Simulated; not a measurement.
# Ag2As4Ho2, r2SCAN: a self-consistent calculation at fixed positions

Program: an electronic-structure code (development build), plane waves with its own PAW datasets. The cell is a known structure type with other elements put in, then strained and with its atoms displaced. It was generated, and needn't be a real material.

## Input

Lengths are in Å, energies in eV and positions fractional. Keys for the starting density, mixing and convergence are left out.

```yaml
crystal:
  lattice:
    - [3.899179, -0.004354, 0.008905]
    - [-0.004354, 3.955842, 0.003618]
    - [0.022986, 0.009339, 10.093727]
  atoms:
    - { symbol: Ag, position: [0.721447, 0.237395, 0.99635] }
    - { symbol: Ag, position: [0.271495, 0.70968, 0.013632] }
    - { symbol: As, position: [0.230273, 0.259708, 0.175108] }
    - { symbol: As, position: [0.738789, 0.740792, 0.815992] }
    - { symbol: Ho, position: [0.221799, 0.273511, 0.719364] }
    - { symbol: Ho, position: [0.767946, 0.805334, 0.280022] }
    - { symbol: As, position: [0.779541, 0.254653, 0.504773] }
    - { symbol: As, position: [0.259839, 0.745039, 0.498598] }
kpoints:
  mp_grid: { grid: [5, 5, 2], shift: [0.0, 0.0, 0.5] }
magnetization:
  spin_polarized: false
scf:
  occupations: { method: fermi_dirac }
  lower_state_search: standard
hamiltonian:
  pseudopotentials: { kind: paw }
  xc: r2scan
basis:
  ecutwfc: 500
```

## Result

- Free energy: -57327.6638 eV per cell, -7165.9580 eV per atom (its zero depends on the PAW datasets)
- Energy extrapolated to zero smearing: -57327.3056 eV per cell
- Valence electrons: 140
- k-points at the start of the run: 25
- Spin: not polarised

Electrons near each atom are the smooth valence density's integral over a sphere (radii in Å: Ag 1.40, As 1.40, Ho 1.40). The spheres may overlap, only waves up to 11 Å⁻¹ are summed, and the values aren't ionic charges.

| Atom | Electrons |
|---|---|
| Ag 1 | 18.30 |
| Ag 2 | 18.34 |
| As 3 | 14.37 |
| As 4 | 14.24 |
| Ho 5 | 18.97 |
| Ho 6 | 18.96 |
| As 7 | 14.11 |
| As 8 | 14.09 |

Long-wave Fourier components of the smooth valence density, as its integral over the cell times exp(-iG·r), in electrons:

| h k l | d, Å | Re | Im |
|---|---|---|---|
| 0 0 1 | 10.094 | 12.4 | -0.50 |
| 0 0 2 | 5.047 | 9.04 | -3.60 |
| 0 1 0 | 3.956 | -1.58 | -1.21 |
| 1 0 0 | 3.899 | 2.01 | -0.07 |
| 0 1 1 | 3.685 | 7.46 | -7.88 |
| 0 1 -1 | 3.681 | -13.3 | 6.21 |
| 1 0 1 | 3.643 | 0.82 | -1.22 |
| 1 0 -1 | 3.632 | -13.5 | 0.48 |
| 0 0 3 | 3.365 | 0.23 | -3.54 |
| 0 1 2 | 3.116 | -28.6 | 2.37 |
| 0 1 -2 | 3.111 | 19.5 | -4.03 |
| 1 0 2 | 3.092 | -34.7 | -3.01 |
| 1 0 -2 | 3.079 | 21.2 | 0.70 |
| 1 -1 0 | 2.780 | 1.59 | 14.7 |

This state isn't known to be the ground state.
